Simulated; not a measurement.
# Tm2SeO2, PBE: a self-consistent calculation at fixed positions

Program: an electronic-structure code (development build), plane waves with its own PAW datasets. The cell is a known structure type with other elements put in, then strained and with its atoms displaced. It was generated, and needn't be a real material.

## Input

Lengths are in Å, energies in eV and positions fractional. Keys for the starting density, mixing and convergence are left out.

```yaml
crystal:
  lattice:
    - [1.901623, 3.341412, 0.00744]
    - [-1.907385, 3.344739, -0.028474]
    - [0.062587, -0.021163, 6.693908]
  atoms:
    - { symbol: Tm, position: [0.322376, 0.338192, 0.289866] }
    - { symbol: Tm, position: [0.651896, 0.673299, 0.719466] }
    - { symbol: Se, position: [0.014819, 0.997994, 0.998211] }
    - { symbol: O, position: [0.333392, 0.330528, 0.628524] }
    - { symbol: O, position: [0.68408, 0.664162, 0.387514] }
kpoints:
  mp_grid: { grid: [5, 5, 3], shift: [0.5, 0.5, 0.0] }
magnetization:
  spin_polarized: false
scf:
  occupations: { method: fermi_dirac }
  lower_state_search: "off"
hamiltonian:
  pseudopotentials: { kind: paw }
  xc: pbe
basis:
  ecutwfc: 420
```

## Result

- Free energy: -32434.6371 eV per cell, -6486.9274 eV per atom (its zero depends on the PAW datasets)
- Energy extrapolated to zero smearing: -32434.2418 eV per cell
- Valence electrons: 74
- k-points at the start of the run: 38
- Spin: not polarised

Electrons near each atom are the smooth valence density's integral over a sphere (radii in Å: Tm 1.40, Se 1.40, O 0.95). The spheres may overlap, only waves up to 11 Å⁻¹ are summed, and the values aren't ionic charges.

| Atom | Electrons |
|---|---|
| Tm 1 | 20.94 |
| Tm 2 | 20.98 |
| Se 3 | 15.15 |
| O 4 | 5.67 |
| O 5 | 5.68 |

Long-wave Fourier components of the smooth valence density, as the integral over the cell of the density times exp(-iG·r), in electrons:

| h k l | d, Å | Re | Im |
|---|---|---|---|
| 0 0 1 | 6.693 | -2.75 | 0.86 |
| 0 0 2 | 3.346 | -17.8 | 1.98 |
| 1 1 0 | 3.343 | -10.2 | -1.47 |
| 0 1 0 | 3.312 | -9.66 | 0.66 |
| 1 0 0 | 3.307 | -9.70 | -2.20 |
| 1 1 -1 | 2.998 | -3.42 | -2.63 |
| 0 1 -1 | 2.991 | 38.8 | -0.33 |
| 1 1 1 | 2.983 | 39.2 | -0.15 |
| 1 0 1 | 2.980 | -3.37 | -2.98 |
| 1 0 -1 | 2.949 | 37.6 | 2.13 |
| 0 1 1 | 2.946 | -3.51 | 1.48 |
| 0 1 -2 | 2.377 | 17.4 | 0.70 |
| 1 1 -2 | 2.373 | 24.5 | 0.92 |
| 1 0 2 | 2.368 | 24.6 | 0.90 |

This state isn't known to be the ground state. Spin polarisation was switched off, and a magnetic state may lie much lower.
